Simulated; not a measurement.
# Co3S2Sn2, PBE0: a self-consistent calculation at fixed positions

Program: an electronic-structure code (development build), plane waves with its own PAW datasets. The cell is strained, with displaced atoms. It was generated, and needn't be a real material.

## Input

Lengths are in Å, energies in eV and positions fractional. Keys for the starting density, mixing and convergence are left out.

```yaml
crystal:
  lattice:
    - [2.724178, 4.620398, 0.116218]
    - [-2.616856, 4.558435, 0.031845]
    - [0.03314, -2.989786, 4.273586]
  atoms:
    - { symbol: Co, position: [0.971452, 0.994652, 0.465405] }
    - { symbol: Co, position: [0.526111, 0.9359, 0.528341] }
    - { symbol: Co, position: [0.050299, 0.539463, 0.571858] }
    - { symbol: S, position: [0.229647, 0.284423, 0.879332] }
    - { symbol: S, position: [0.703489, 0.686572, 0.133425] }
    - { symbol: Sn, position: [0.504025, 0.460261, 0.446468] }
    - { symbol: Sn, position: [0.985031, 0.030837, 0.017638] }
kpoints:
  mp_grid: { grid: [2, 3, 3], shift: [0, 0, 0] }
magnetization:
  spin_polarized: false
scf:
  occupations: { method: gaussian, width: 0.1032 }
hamiltonian:
  pseudopotentials: { kind: paw }
  xc: pbe0
basis:
  ecutwfc: 420
```

## Result

The hybrid ran on the mesh above. Its free energy and density were then corrected to a 4×4×4 mesh, by adding the change that a PBE run showed between the two meshes.

- Free energy: -29232.9173 eV per cell, -4176.1310 eV per atom (its zero depends on the PAW datasets)
- Valence electrons: 91
- k-points at the start of the run: 10
- Spin: not polarised

Electrons near each atom are the smooth valence density's integral over a sphere (radii in Å: Co 1.39, S 1.32, Sn 1.40). The spheres may overlap, only waves up to 11 Å⁻¹ are summed, and the values aren't ionic charges.

| Atom | Electrons |
|---|---|
| Co 1 | 17.25 |
| Co 2 | 17.07 |
| Co 3 | 17.10 |
| S 4 | 5.63 |
| S 5 | 5.54 |
| Sn 6 | 12.40 |
| Sn 7 | 12.30 |

Long-wave Fourier components of the smooth valence density, as its integral over the cell times exp(-iG·r), in electrons:

| h k l | d, Å | Re | Im |
|---|---|---|---|
| 1 0 0 | 4.447 | 13.2 | 1.60 |
| 0 0 1 | 4.320 | -35.7 | 1.03 |
| 0 1 0 | 4.295 | 11.6 | 5.10 |
| 1 1 -1 | 4.281 | 10.5 | 4.63 |
| 1 1 0 | 3.801 | 1.04 | 6.43 |
| 0 1 -1 | 3.753 | 1.21 | -4.66 |
| 1 0 -1 | 3.708 | -0.70 | -3.89 |
| 1 0 1 | 2.716 | 8.88 | 2.26 |
| 2 1 -1 | 2.679 | 5.49 | -8.12 |
| 1 -1 0 | 2.669 | 7.89 | 9.57 |
| 0 1 1 | 2.629 | 0.76 | -11.2 |
| 1 2 -1 | 2.628 | 2.96 | 13.8 |
| 1 1 -2 | 2.607 | 5.56 | -14.7 |
| 2 1 0 | 2.323 | 15.3 | 12.7 |

This state isn't known to be the ground state.
